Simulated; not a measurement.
# As6Mg6Na6, PBE: a self-consistent calculation at fixed positions

Program: an electronic-structure code (development build), plane waves with its own PAW datasets. The cell is a slab in vacuum. It was generated, and needn't be a real material.

## Input

Lengths are in Å, energies in eV and positions fractional. Keys for the starting density, mixing and convergence are left out.

```yaml
crystal:
  lattice:
    - [4.490924, 0.0, 0.0]
    - [-0.000433, -4.380191, 0.0]
    - [0.0, 0.0, 34.090006]
  atoms:
    - { symbol: As, position: [0.251574, 0.17982, 0.149941] }
    - { symbol: As, position: [0.280058, 0.077105, 0.358531] }
    - { symbol: As, position: [0.32073, 0.977122, 0.569574] }
    - { symbol: As, position: [0.746583, 0.727212, 0.061616] }
    - { symbol: As, position: [0.799376, 0.606102, 0.271985] }
    - { symbol: As, position: [0.778957, 0.555671, 0.478562] }
    - { symbol: Mg, position: [0.246263, 0.686218, 0.101996] }
    - { symbol: Mg, position: [0.270837, 0.619019, 0.318629] }
    - { symbol: Mg, position: [0.285113, 0.526969, 0.52107] }
    - { symbol: Mg, position: [0.742929, 0.230525, 0.105138] }
    - { symbol: Mg, position: [0.776784, 0.084263, 0.31466] }
    - { symbol: Mg, position: [0.808383, 0.011207, 0.527807] }
    - { symbol: Na, position: [0.245675, 0.232726, 0.028251] }
    - { symbol: Na, position: [0.285343, 0.116118, 0.240559] }
    - { symbol: Na, position: [0.294114, 0.050755, 0.445317] }
    - { symbol: Na, position: [0.788042, 0.65925, 0.179269] }
    - { symbol: Na, position: [0.79955, 0.589504, 0.393391] }
    - { symbol: Na, position: [0.767263, 0.469557, 0.601338] }
kpoints:
  mp_grid: { grid: [4, 4, 1], shift: [0.5, 0.0, 0.0] }
magnetization:
  spin_polarized: false
scf:
  occupations: { method: fermi_dirac }
  lower_state_search: "off"
hamiltonian:
  pseudopotentials: { kind: paw }
  xc: pbe
basis:
  ecutwfc: 420
```

## Result

- Free energy: -49608.2855 eV per cell, -2756.0159 eV per atom (its zero depends on the PAW datasets)
- Energy extrapolated to zero smearing: -49608.2847 eV per cell
- Valence electrons: 204
- k-points at the start of the run: 8
- Spin: not polarised

Electrons near each atom are the smooth valence density's integral over a sphere (radii in Å: As 1.40, Mg 1.40, Na 1.40). The spheres may overlap, only waves up to 11 Å⁻¹ are summed, and the values aren't ionic charges.

| Atom | Electrons |
|---|---|
| As 1 | 14.09 |
| As 2 | 14.18 |
| As 3 | 14.10 |
| As 4 | 14.14 |
| As 5 | 14.13 |
| As 6 | 14.11 |
| Mg 7 | 9.04 |
| Mg 8 | 9.10 |
| Mg 9 | 9.03 |
| Mg 10 | 9.05 |
| Mg 11 | 9.07 |
| Mg 12 | 9.03 |
| Na 13 | 8.16 |
| Na 14 | 8.20 |
| Na 15 | 8.22 |
| Na 16 | 8.22 |
| Na 17 | 8.23 |
| Na 18 | 8.17 |

Long-wave Fourier components of the smooth valence density, as its integral over the cell times exp(-iG·r), in electrons:

| h k l | d, Å | Re | Im |
|---|---|---|---|
| 0 0 1 | 34.090 | -38.6 | -89.0 |
| 0 0 2 | 17.045 | 28.8 | -28.9 |
| 0 0 3 | 11.363 | -12.9 | -7.19 |
| 0 0 4 | 8.523 | -5.24 | -53.0 |
| 0 0 5 | 6.818 | -28.1 | 13.8 |
| 0 0 6 | 5.682 | -1.69 | 1.10 |
| 0 0 7 | 4.870 | 3.59 | -8.78 |
| 1 0 0 | 4.491 | 0.64 | 0.09 |
| 1 0 1 | 4.452 | 1.02 | -5.03 |
| 1 0 -1 | 4.452 | 3.53 | 4.01 |
| 0 1 0 | 4.380 | 0.15 | 4.80 |
| 0 1 1 | 4.345 | -1.19 | -4.87 |
| 0 1 -1 | 4.345 | -3.41 | -5.01 |
| 1 0 2 | 4.343 | -2.45 | 3.77 |

This state isn't known to be the ground state.
